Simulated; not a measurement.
# EuMo6S7, PBE: a self-consistent calculation at fixed positions

Program: an electronic-structure code (development build), plane waves with its own PAW datasets. The cell is a crystal's, with a point defect. It was generated, and needn't be a real material.

## Input

Lengths are in Å, energies in eV and positions fractional. Keys for the starting density, mixing and convergence are left out.

```yaml
crystal:
  lattice:
    - [6.503839, -0.198779, -0.194666]
    - [0.027707, 6.634937, 0.021947]
    - [-0.106854, 0.118547, 6.301432]
  atoms:
    - { symbol: Eu, position: [0.994428, 0.000708, 0.005292] }
    - { symbol: Mo, position: [0.221038, 0.558576, 0.427517] }
    - { symbol: Mo, position: [0.764554, 0.441259, 0.565709] }
    - { symbol: Mo, position: [0.417771, 0.223206, 0.563309] }
    - { symbol: Mo, position: [0.585986, 0.777207, 0.436874] }
    - { symbol: Mo, position: [0.56638, 0.420489, 0.228519] }
    - { symbol: Mo, position: [0.440008, 0.575502, 0.772919] }
    - { symbol: S, position: [0.122409, 0.375967, 0.748554] }
    - { symbol: S, position: [0.250891, 0.24797, 0.237523] }
    - { symbol: S, position: [0.750693, 0.760993, 0.755306] }
    - { symbol: S, position: [0.386227, 0.737384, 0.121713] }
    - { symbol: S, position: [0.620345, 0.259155, 0.877032] }
    - { symbol: S, position: [0.747645, 0.122437, 0.375254] }
    - { symbol: S, position: [0.25821, 0.883717, 0.623791] }
kpoints:
  mp_grid: { grid: [3, 3, 3], shift: [0.0, 0.5, 0.0] }
magnetization:
  spin_polarized: false
scf:
  occupations: { method: fermi_dirac }
  lower_state_search: "off"
hamiltonian:
  pseudopotentials: { kind: paw }
  xc: pbe
basis:
  ecutwfc: 420
```

## Result

- Free energy: -44819.7400 eV per cell, -3201.4100 eV per atom (its zero depends on the PAW datasets)
- Energy extrapolated to zero smearing: -44819.2430 eV per cell
- Valence electrons: 143
- k-points at the start of the run: 14
- Spin: not polarised

Electrons near each atom are the smooth valence density's integral over a sphere (radii in Å: Eu 1.40, Mo 1.40, S 1.32). The spheres may overlap, only waves up to 11 Å⁻¹ are summed, and the values aren't ionic charges.

| Atom | Electrons |
|---|---|
| Eu 1 | 14.69 |
| Mo 2 | 12.90 |
| Mo 3 | 13.03 |
| Mo 4 | 13.11 |
| Mo 5 | 13.05 |
| Mo 6 | 13.04 |
| Mo 7 | 13.10 |
| S 8 | 5.53 |
| S 9 | 5.72 |
| S 10 | 5.74 |
| S 11 | 5.59 |
| S 12 | 5.60 |
| S 13 | 5.51 |
| S 14 | 5.46 |

Long-wave Fourier components of the smooth valence density, as its integral over the cell times exp(-iG·r), in electrons:

| h k l | d, Å | Re | Im |
|---|---|---|---|
| 0 1 0 | 6.631 | -22.1 | -4.10 |
| 1 0 0 | 6.500 | -29.8 | -2.01 |
| 0 0 1 | 6.295 | -25.8 | 4.07 |
| 1 -1 0 | 4.702 | 21.0 | 4.18 |
| 1 0 -1 | 4.632 | 20.4 | -2.13 |
| 0 1 1 | 4.614 | 18.0 | -2.85 |
| 1 1 0 | 4.584 | 24.1 | 0.55 |
| 0 1 -1 | 4.519 | 22.4 | 2.67 |
| 1 0 1 | 4.420 | 19.6 | 1.73 |
| 1 -1 -1 | 3.858 | 13.0 | 0.90 |
| 1 1 -1 | 3.739 | 17.0 | 3.99 |
| 1 -1 1 | 3.682 | 18.3 | 1.52 |
| 1 1 1 | 3.673 | 24.2 | -3.31 |
| 0 2 0 | 3.316 | 4.89 | 3.38 |

This state isn't known to be the ground state.
